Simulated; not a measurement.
# BaLu2Si2, LDA: a self-consistent calculation at fixed positions

Program: an electronic-structure code (development build), plane waves with its own PAW datasets. The cell is a known structure type with other elements put in, at an estimated volume. It was generated, and needn't be a real material.

## Input

Lengths are in Å, energies in eV and positions fractional. Keys for the starting density, mixing and convergence are left out.

```yaml
crystal:
  lattice:
    - [0.0, 4.868348, 0.0]
    - [4.868348, 0.0, 0.0]
    - [2.434174, 2.434174, -5.805374]
  atoms:
    - { symbol: Ba, position: [0.0, 0.0, 0.0] }
    - { symbol: Lu, position: [0.75, 0.25, 0.5] }
    - { symbol: Lu, position: [0.25, 0.75, 0.5] }
    - { symbol: Si, position: [0.388, 0.388, 0.224] }
    - { symbol: Si, position: [0.612, 0.612, 0.776] }
kpoints:
  mp_grid: { grid: [4, 4, 3], shift: [0.0, 0.0, 0.0] }
magnetization:
  spin_polarized: false
scf:
  occupations: { method: tetrahedron }
  lower_state_search: "off"
hamiltonian:
  pseudopotentials: { kind: paw }
  xc: lda
basis:
  ecutwfc: 420
```

## Result

- Free energy: -35984.9911 eV per cell, -7196.9982 eV per atom (its zero depends on the PAW datasets)
- Valence electrons: 68
- k-points at the start of the run: 17
- Spin: not polarised

Electrons near each atom are the smooth valence density's integral over a sphere (radii in Å: Ba 1.40, Lu 1.40, Si 1.40). The spheres may overlap, only waves up to 11 Å⁻¹ are summed, and the values aren't ionic charges.

| Atom | Electrons |
|---|---|
| Ba 1 | 7.38 |
| Lu 2 | 22.88 |
| Lu 3 | 22.88 |
| Si 4 | 3.24 |
| Si 5 | 3.24 |

Long-wave Fourier components of the smooth valence density, as its integral over the cell times exp(-iG·r), in electrons:

| h k l | d, Å | Re | Im |
|---|---|---|---|
| 0 0 1 | 5.805 | -36.2 | 0.00 |
| 0 1 0 | 4.490 | 2.29 | 0.00 |
| 0 1 1 | 4.490 | 2.28 | 0.00 |
| 1 0 0 | 4.490 | 2.29 | 0.00 |
| 1 0 1 | 4.490 | 2.28 | 0.00 |
| 1 1 1 | 3.442 | -29.5 | 0.00 |
| 1 -1 0 | 3.442 | -29.5 | 0.00 |
| 0 1 2 | 3.030 | 4.74 | 0.00 |
| 0 1 -1 | 3.030 | 4.75 | 0.00 |
| 1 0 2 | 3.030 | 4.74 | 0.00 |
| 1 0 -1 | 3.030 | 4.75 | 0.00 |
| 1 1 0 | 2.961 | 37.6 | 0.00 |
| 1 1 2 | 2.961 | 37.6 | 0.00 |
| 1 -1 1 | 2.961 | 37.6 | 0.00 |

This state isn't known to be the ground state.
